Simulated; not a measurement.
# Pd4Sm4Al2, a composed functional: a self-consistent calculation at fixed positions

Program: an electronic-structure code (development build), plane waves with its own PAW datasets. The cell is a known structure type with other elements put in, at an estimated volume. It was generated, and needn't be a real material.

## Input

Lengths are in Å, energies in eV and positions fractional. Keys for the starting density, mixing and convergence are left out.

```yaml
crystal:
  lattice:
    - [7.404324, 0.0, 0.0]
    - [0.0, 7.404324, 0.0]
    - [0.0, 0.0, 3.563717]
  atoms:
    - { symbol: Pd, position: [0.3745, 0.8745, 0.0] }
    - { symbol: Pd, position: [0.1255, 0.3745, 0.0] }
    - { symbol: Pd, position: [0.6255, 0.1255, 0.0] }
    - { symbol: Pd, position: [0.8745, 0.6255, 0.0] }
    - { symbol: Sm, position: [0.176, 0.676, 0.5] }
    - { symbol: Sm, position: [0.324, 0.176, 0.5] }
    - { symbol: Sm, position: [0.824, 0.324, 0.5] }
    - { symbol: Sm, position: [0.676, 0.824, 0.5] }
    - { symbol: Al, position: [0.0, 0.0, 0.0] }
    - { symbol: Al, position: [0.5, 0.5, 0.0] }
kpoints:
  mp_grid: { grid: [3, 3, 5], shift: [0.0, 0.0, 0.0] }
magnetization:
  spin_polarized: false
scf:
  occupations: { method: gaussian, width: 0.0174 }
  lower_state_search: "off"
hamiltonian:
  pseudopotentials: { kind: paw }
  xc: { exchange: { rpbe: 0.89, pbe: 0.11 }, correlation: pbe }
basis:
  ecutwfc: 420
```

## Result

- Free energy: -62001.0713 eV per cell, -6200.1071 eV per atom (its zero depends on the PAW datasets)
- Energy extrapolated to zero smearing: -62001.0611 eV per cell
- Valence electrons: 142
- k-points at the start of the run: 9
- Spin: not polarised

Electrons near each atom are the smooth valence density's integral over a sphere (radii in Å: Pd 1.40, Sm 1.40, Al 1.40). The spheres may overlap, only waves up to 11 Å⁻¹ are summed, and the values aren't ionic charges.

| Atom | Electrons |
|---|---|
| Pd 1 | 17.55 |
| Pd 2 | 17.55 |
| Pd 3 | 17.55 |
| Pd 4 | 17.55 |
| Sm 5 | 13.92 |
| Sm 6 | 13.92 |
| Sm 7 | 13.92 |
| Sm 8 | 13.92 |
| Al 9 | 1.98 |
| Al 10 | 1.98 |

Long-wave Fourier components of the smooth valence density, as its integral over the cell times exp(-iG·r), in electrons:

| h k l | d, Å | Re | Im |
|---|---|---|---|
| 1 1 0 | 5.236 | -37.3 | 0.00 |
| 1 -1 0 | 5.236 | -37.3 | 0.00 |
| 0 2 0 | 3.702 | -23.2 | 0.00 |
| 2 0 0 | 3.702 | -23.2 | 0.00 |
| 0 0 1 | 3.564 | 14.2 | 0.00 |
| 1 2 0 | 3.311 | 8.31 | 0.00 |
| 1 -2 0 | 3.311 | -8.31 | 0.00 |
| 2 1 0 | 3.311 | -8.31 | 0.00 |
| 2 -1 0 | 3.311 | 8.31 | 0.00 |
| 1 1 1 | 2.946 | -15.1 | 0.00 |
| 1 1 -1 | 2.946 | -15.1 | 0.00 |
| 1 -1 1 | 2.946 | -15.1 | 0.00 |
| 1 -1 -1 | 2.946 | -15.1 | 0.00 |
| 2 2 0 | 2.618 | 11.1 | 0.00 |

A later search on this cell and these settings reached a state 4.4 meV per atom lower, so the state above isn't the ground state.
